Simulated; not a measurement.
# Sn2S2Ni3, r2SCAN: a self-consistent calculation at fixed positions

Program: an electronic-structure code (development build), plane waves with its own PAW datasets. The cell is strained, with displaced atoms. It was generated, and needn't be a real material.

## Input

Lengths are in Å, energies in eV and positions fractional. Keys for the starting density, mixing and convergence are left out.

```yaml
crystal:
  lattice:
    - [5.576678, -0.053646, 0.019305]
    - [2.684054, 4.816282, 0.039157]
    - [2.731349, 1.593614, 4.587714]
  atoms:
    - { symbol: Sn, position: [0.491277, 0.512379, 0.476253] }
    - { symbol: S, position: [0.237643, 0.239797, 0.194877] }
    - { symbol: S, position: [0.78427, 0.784221, 0.771436] }
    - { symbol: Sn, position: [0.01997, 0.986237, 0.995458] }
    - { symbol: Ni, position: [0.024272, 0.504262, 0.480583], spin: 2.0 }
    - { symbol: Ni, position: [0.438295, 0.028548, 0.51919], spin: 2.0 }
    - { symbol: Ni, position: [0.512242, 0.471004, 0.029544], spin: 2.0 }
kpoints:
  mp_grid: { grid: [4, 4, 4], shift: [0.0, 0.0, 0.5] }
magnetization:
  spin_polarized: true
scf:
  occupations: { method: fermi_dirac }
hamiltonian:
  pseudopotentials: { kind: paw }
  xc: r2scan
basis:
  ecutwfc: 500
```

## Result

- Free energy: -31426.7832 eV per cell, -4489.5405 eV per atom (its zero depends on the PAW datasets)
- Energy extrapolated to zero smearing: -31426.7272 eV per cell
- Valence electrons: 94
- k-points at the start of the run: 32
- Spin: collinear, with every site's spin moment under 0.01 μB

Electrons near each atom are the smooth valence density's integral over a sphere (radii in Å: Sn 1.40, S 1.32, Ni 1.38). The spheres may overlap, only waves up to 11 Å⁻¹ are summed, and the values aren't ionic charges.

| Atom | Electrons |
|---|---|
| Sn 1 | 12.16 |
| S 2 | 5.69 |
| S 3 | 5.35 |
| Sn 4 | 12.14 |
| Ni 5 | 17.87 |
| Ni 6 | 17.90 |
| Ni 7 | 18.05 |

Long-wave Fourier components of the smooth valence density, as the integral over the cell of the density times exp(-iG·r), in electrons:

| h k l | d, Å | Re | Im |
|---|---|---|---|
| 1 0 0 | 4.619 | -13.6 | -9.20 |
| 0 0 1 | 4.568 | -13.8 | -4.01 |
| 0 1 0 | 4.555 | -14.6 | -3.60 |
| 1 1 1 | 4.506 | 43.1 | -2.09 |
| 1 0 1 | 3.975 | -2.55 | 9.27 |
| 0 1 1 | 3.968 | -1.80 | 7.67 |
| 1 1 0 | 3.909 | -1.99 | 1.59 |
| 1 -1 0 | 2.832 | 8.32 | -9.45 |
| 1 0 -1 | 2.814 | 5.35 | 5.93 |
| 2 1 1 | 2.787 | 6.69 | -6.86 |
| 0 1 -1 | 2.787 | 6.97 | -8.08 |
| 1 1 2 | 2.786 | 4.55 | -1.48 |
| 1 2 1 | 2.756 | 5.44 | -0.88 |
| 1 -1 -1 | 2.415 | 33.5 | 2.32 |

This state isn't known to be the ground state.
